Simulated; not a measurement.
# Y2Sb2Ni2SmBi, PBE: a self-consistent calculation at fixed positions

Program: an electronic-structure code (development build), plane waves with its own PAW datasets. The cell is a stack of two films. It was generated, and needn't be a real material.

## Input

Lengths are in Å, energies in eV and positions fractional. Keys for the starting density, mixing and convergence are left out.

```yaml
crystal:
  lattice:
    - [4.605347, -0.019288, -0.014059]
    - [2.319377, -4.010318, 0.029077]
    - [-0.037126, -0.110097, 12.243798]
  atoms:
    - { symbol: "Y", position: [0.767924, 0.509724, 0.041024] }
    - { symbol: "Y", position: [0.109991, 0.84174, 0.350308] }
    - { symbol: Sb, position: [0.468622, 0.166632, 0.203845] }
    - { symbol: Sb, position: [0.733565, 0.529215, 0.497598] }
    - { symbol: Ni, position: [0.716979, 0.549668, 0.265324] }
    - { symbol: Ni, position: [0.097704, 0.820399, 0.567866] }
    - { symbol: Sm, position: [0.485888, 0.942857, 0.746231] }
    - { symbol: Bi, position: [0.129501, 0.636239, 0.896487] }
kpoints:
  mp_grid: { grid: [5, 5, 2], shift: [0.0, 0.5, 0.5] }
magnetization:
  spin_polarized: false
scf:
  occupations: { method: fermi_dirac }
  lower_state_search: "off"
hamiltonian:
  pseudopotentials: { kind: paw }
  xc: pbe
basis:
  ecutwfc: 420
```

## Result

- Free energy: -52986.4392 eV per cell, -6623.3049 eV per atom (its zero depends on the PAW datasets)
- Energy extrapolated to zero smearing: -52985.9702 eV per cell
- Valence electrons: 119
- k-points at the start of the run: 25
- Spin: not polarised

Electrons near each atom are the smooth valence density's integral over a sphere (radii in Å: Y 1.40, Sb 1.40, Ni 1.38, Sm 1.40, Bi 1.40). The spheres may overlap, only waves up to 11 Å⁻¹ are summed, and the values aren't ionic charges.

| Atom | Electrons |
|---|---|
| Y 1 | 8.89 |
| Y 2 | 8.97 |
| Sb 3 | 13.22 |
| Sb 4 | 13.11 |
| Ni 5 | 17.67 |
| Ni 6 | 17.36 |
| Sm 7 | 13.62 |
| Bi 8 | 13.12 |

Long-wave Fourier components of the smooth valence density, as its integral over the cell times exp(-iG·r), in electrons:

| h k l | d, Å | Re | Im |
|---|---|---|---|
| 0 0 1 | 12.242 | -13.1 | -11.5 |
| 0 0 2 | 6.121 | -8.24 | -0.43 |
| 0 0 3 | 4.081 | -11.1 | 27.8 |
| 1 1 0 | 4.006 | 0.21 | -9.49 |
| 0 1 0 | 4.000 | -12.9 | 28.9 |
| 1 0 0 | 3.977 | -0.20 | 8.79 |
| 0 1 1 | 3.823 | -20.0 | 2.34 |
| 1 1 1 | 3.811 | -28.8 | 8.03 |
| 1 1 -1 | 3.803 | -4.82 | 8.08 |
| 1 0 -1 | 3.798 | -29.3 | -8.97 |
| 0 1 -1 | 3.782 | 6.87 | -31.0 |
| 1 0 1 | 3.766 | 10.5 | 6.02 |
| 0 1 2 | 3.377 | -19.6 | -0.08 |
| 1 1 2 | 3.357 | 19.5 | 4.87 |

This state isn't known to be the ground state.
